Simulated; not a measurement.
# K4S8As4, r2SCAN: a self-consistent calculation at fixed positions

Program: an electronic-structure code (development build), plane waves with its own PAW datasets. The cell is a slab in vacuum. It was generated, and needn't be a real material.

## Input

Lengths are in Å, energies in eV and positions fractional. Keys for the starting density, mixing and convergence are left out.

```yaml
crystal:
  lattice:
    - [10.310724, 0.0, 0.0]
    - [-0.182386, 12.185394, 0.0]
    - [0.0, 0.0, 19.77976225]
  atoms:
    - { symbol: K, position: [0.797914, 0.984025, 0.43084729] }
    - { symbol: S, position: [0.328219, 0.140571, 0.54000619] }
    - { symbol: S, position: [0.858177, 0.179014, 0.56005594] }
    - { symbol: S, position: [0.301737, 0.632683, 0.53905514] }
    - { symbol: K, position: [0.091582, 0.244001, 0.45443139] }
    - { symbol: As, position: [0.155217, 0.657248, 0.453534] }
    - { symbol: As, position: [0.246597, 0.933442, 0.43405192] }
    - { symbol: S, position: [0.596312, 0.924992, 0.55368556] }
    - { symbol: S, position: [0.769364, 0.667106, 0.55635673] }
    - { symbol: S, position: [0.034937, 0.420353, 0.55552933] }
    - { symbol: S, position: [0.944658, 0.900378, 0.56870402] }
    - { symbol: K, position: [0.83268, 0.485148, 0.42973216] }
    - { symbol: As, position: [0.475545, 0.146178, 0.45961433] }
    - { symbol: S, position: [0.686549, 0.403298, 0.57026784] }
    - { symbol: As, position: [0.387887, 0.42647, 0.43997983] }
    - { symbol: K, position: [0.543833, 0.730746, 0.45229134] }
kpoints:
  mp_grid: { grid: [2, 2, 1], shift: [0.0, 0.5, 0.0] }
magnetization:
  spin_polarized: false
scf:
  occupations: { method: fermi_dirac }
  lower_state_search: "off"
hamiltonian:
  pseudopotentials: { kind: paw }
  xc: r2scan
efield:
  axis: 3
  dipole_correction: true
basis:
  ecutwfc: 500
```

## Result

- Free energy: -32859.0929 eV per cell, -2053.6933 eV per atom (its zero depends on the PAW datasets)
- Energy extrapolated to zero smearing: -32858.6633 eV per cell
- Valence electrons: 144
- k-points at the start of the run: 2
- Spin: not polarised

Electrons near each atom are the smooth valence density's integral over a sphere (radii in Å: K 1.40, S 1.32, As 1.40). The spheres may overlap, only waves up to 11 Å⁻¹ are summed, and the values aren't ionic charges.

| Atom | Electrons |
|---|---|
| K 1 | 7.80 |
| S 2 | 5.09 |
| S 3 | 4.78 |
| S 4 | 5.02 |
| K 5 | 7.83 |
| As 6 | 13.63 |
| As 7 | 13.46 |
| S 8 | 4.84 |
| S 9 | 4.80 |
| S 10 | 4.84 |
| S 11 | 4.76 |
| K 12 | 7.79 |
| As 13 | 13.71 |
| S 14 | 4.75 |
| As 15 | 13.46 |
| K 16 | 7.81 |

Long-wave Fourier components of the smooth valence density, as the integral over the cell of the density times exp(-iG·r), in electrons:

| h k l | d, Å | Re | Im |
|---|---|---|---|
| 0 0 1 | 19.780 | -133 | -15.2 |
| 0 1 0 | 12.185 | -0.20 | -0.40 |
| 0 1 1 | 10.375 | 1.25 | 0.11 |
| 0 1 -1 | 10.375 | -0.77 | 0.92 |
| 1 0 0 | 10.310 | -7.60 | -16.5 |
| 0 0 2 | 9.890 | 103 | 28.2 |
| 1 0 1 | 9.142 | -4.80 | 21.2 |
| 1 0 -1 | 9.142 | 20.2 | 11.2 |
| 1 -1 0 | 7.929 | -7.43 | -4.52 |
| 1 1 0 | 7.813 | -3.22 | 7.28 |
| 0 1 2 | 7.679 | -1.99 | -0.24 |
| 0 1 -2 | 7.679 | 1.31 | -1.47 |
| 1 -1 1 | 7.360 | 3.85 | 5.12 |
| 1 -1 -1 | 7.360 | 10.7 | 2.59 |

This state isn't known to be the ground state.
